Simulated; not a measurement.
# Rb2Ho2Ga4, PBE: a self-consistent calculation at fixed positions

Program: an electronic-structure code (development build), plane waves with its own PAW datasets. The cell is a known structure type with other elements put in, at an estimated volume. It was generated, and needn't be a real material.

## Input

Lengths are in Å, energies in eV and positions fractional. Keys for the starting density, mixing and convergence are left out.

```yaml
crystal:
  lattice:
    - [3.70852343, 0.0, 0.0]
    - [-1.85426121, 3.2116797, 0.0]
    - [0.0, -4.28223151, 13.92513385]
  atoms:
    - { symbol: Rb, position: [0.0, 0.0, 0.0] }
    - { symbol: Rb, position: [0.0, 0.0, 0.5] }
    - { symbol: Ho, position: [0.5, 0.0, 0.25], spin: 4.0 }
    - { symbol: Ho, position: [0.5, 0.0, 0.75], spin: -4.0 }
    - { symbol: Ga, position: [0.223, 0.446, 0.3345] }
    - { symbol: Ga, position: [0.223, 0.446, 0.8345] }
    - { symbol: Ga, position: [0.777, 0.554, 0.1655] }
    - { symbol: Ga, position: [0.777, 0.554, 0.6655] }
kpoints:
  mp_grid: { grid: [6, 6, 2], shift: [0.0, 0.0, 0.0] }
magnetization:
  spin_polarized: true
scf:
  occupations: { method: cold, width: 0.1568 }
hamiltonian:
  pseudopotentials: { kind: paw }
  xc: pbe
basis:
  ecutwfc: 420
```

## Result

- Free energy: -44295.7562 eV per cell, -5536.9695 eV per atom (its zero depends on the PAW datasets)
- Energy extrapolated to zero smearing: -44295.7655 eV per cell
- Valence electrons: 112
- k-points at the start of the run: 26
- Spin: collinear
- Total spin moment of the cell: about 0.0 μB

Electrons near each atom are the smooth valence density's integral over a sphere (radii in Å: Rb 1.40, Ho 1.40, Ga 1.40). The spheres may overlap, only waves up to 11 Å⁻¹ are summed, and the values aren't ionic charges. The spin moments are the program's own, from other spheres that don't overlap.

| Atom | Electrons | Spin moment, μB |
|---|---|---|
| Rb 1 | 7.62 | 0.00 |
| Rb 2 | 7.62 | 0.00 |
| Ho 3 | 19.69 | 3.60 |
| Ho 4 | 19.69 | -3.60 |
| Ga 5 | 12.51 | 0.01 |
| Ga 6 | 12.51 | -0.01 |
| Ga 7 | 12.51 | 0.01 |
| Ga 8 | 12.51 | -0.01 |

Long-wave Fourier components of the smooth valence density, as its integral over the cell times exp(-iG·r), in electrons:

| h k l | d, Å | Re | Im |
|---|---|---|---|
| 0 0 2 | 6.963 | -46.6 | 0.00 |
| 0 0 4 | 3.481 | 18.9 | 0.00 |
| 1 -1 0 | 3.174 | -12.7 | 0.00 |
| 1 0 0 | 3.174 | -12.7 | 0.00 |
| 0 1 -2 | 3.174 | -12.7 | 0.00 |
| 0 1 0 | 3.070 | 1.36 | 0.00 |
| 1 0 -2 | 3.070 | 1.38 | 0.00 |
| 1 -1 2 | 3.070 | 1.38 | 0.00 |
| 1 -1 -2 | 2.736 | 59.2 | 0.00 |
| 1 0 2 | 2.736 | 59.2 | 0.00 |
| 0 1 -4 | 2.736 | 59.2 | 0.00 |
| 0 1 2 | 2.546 | 7.36 | 0.00 |
| 1 0 -4 | 2.546 | 7.35 | 0.00 |
| 1 -1 4 | 2.546 | 7.35 | 0.00 |

This state isn't known to be the ground state. An open f shell has many self-consistent states, and a run often ends in a higher one.
